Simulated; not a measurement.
# LuIn3Te2V2O7F2, r2SCAN: a self-consistent calculation at fixed positions

Program: an electronic-structure code (development build), plane waves with its own PAW datasets. The cell is a stack of two films. It was generated, and needn't be a real material.

## Input

Lengths are in Å, energies in eV and positions fractional. Keys for the starting density, mixing and convergence are left out.

```yaml
crystal:
  lattice:
    - [4.652057, -0.014507, -0.021815]
    - [-0.081179, -6.81581, -0.088919]
    - [-0.040173, 0.113556, 8.690535]
  atoms:
    - { symbol: Lu, position: [0.446736, 0.161904, 0.268251] }
    - { symbol: In, position: [0.981734, 0.927934, 0.090251] }
    - { symbol: In, position: [0.962563, 0.436093, 0.086206] }
    - { symbol: In, position: [0.438389, 0.671573, 0.266979] }
    - { symbol: Te, position: [0.207892, 0.684264, 0.853873] }
    - { symbol: Te, position: [0.678548, 0.453933, 0.610938] }
    - { symbol: V, position: [0.1522, 0.166843, 0.845532] }
    - { symbol: V, position: [0.68801, 0.956968, 0.642678] }
    - { symbol: O, position: [0.013964, 0.911279, 0.806731] }
    - { symbol: O, position: [0.848088, 0.199944, 0.681095] }
    - { symbol: O, position: [0.432044, 0.736529, 0.682615] }
    - { symbol: O, position: [0.379008, 0.374451, 0.770147] }
    - { symbol: O, position: [0.962012, 0.580588, 0.740169] }
    - { symbol: O, position: [0.141314, 0.459744, 0.392802] }
    - { symbol: O, position: [0.810323, 0.871512, 0.477358] }
    - { symbol: F, position: [0.457773, 0.010766, 0.887342] }
    - { symbol: F, position: [0.378464, 0.115161, 0.605496] }
kpoints:
  mp_grid: { grid: [4, 3, 2], shift: [0.0, 0.5, 0.0] }
magnetization:
  spin_polarized: false
scf:
  occupations: { method: cold, width: 0.0364 }
  lower_state_search: "off"
hamiltonian:
  pseudopotentials: { kind: paw }
  xc: r2scan
basis:
  ecutwfc: 500
```

## Result

- Free energy: -56995.2923 eV per cell, -3352.6643 eV per atom (its zero depends on the PAW datasets)
- Energy extrapolated to zero smearing: -56995.2917 eV per cell
- Valence electrons: 178
- k-points at the start of the run: 14
- Spin: not polarised

Electrons near each atom are the smooth valence density's integral over a sphere (radii in Å: Lu 1.40, In 1.40, Te 1.40, V 1.40, O 0.95, F 0.96). The spheres may overlap, only waves up to 11 Å⁻¹ are summed, and the values aren't ionic charges.

| Atom | Electrons |
|---|---|
| Lu 1 | 22.60 |
| In 2 | 11.53 |
| In 3 | 11.44 |
| In 4 | 11.33 |
| Te 5 | 15.65 |
| Te 6 | 14.20 |
| V 7 | 13.05 |
| V 8 | 13.94 |
| O 9 | 5.94 |
| O 10 | 5.84 |
| O 11 | 5.86 |
| O 12 | 5.75 |
| O 13 | 6.14 |
| O 14 | 5.46 |
| O 15 | 5.69 |
| F 16 | 6.80 |
| F 17 | 6.78 |

Long-wave Fourier components of the smooth valence density, as its integral over the cell times exp(-iG·r), in electrons:

| h k l | d, Å | Re | Im |
|---|---|---|---|
| 0 0 1 | 8.688 | 0.50 | 24.3 |
| 0 1 0 | 6.814 | 11.4 | -7.08 |
| 0 1 -1 | 5.431 | 13.4 | 3.57 |
| 0 1 1 | 5.295 | -4.88 | 5.87 |
| 1 0 0 | 4.652 | -9.35 | -13.0 |
| 0 0 2 | 4.344 | -39.6 | -8.69 |
| 1 0 -1 | 4.117 | 29.9 | -35.9 |
| 1 0 1 | 4.085 | 22.2 | -7.88 |
| 1 -1 0 | 3.858 | -7.29 | -9.30 |
| 1 1 0 | 3.826 | -12.6 | 12.4 |
| 0 1 -2 | 3.707 | 1.09 | 6.40 |
| 0 1 2 | 3.620 | -6.16 | 10.2 |
| 1 -1 1 | 3.535 | -10.9 | -2.75 |
| 1 1 -1 | 3.531 | -0.98 | -16.5 |

This state isn't known to be the ground state.
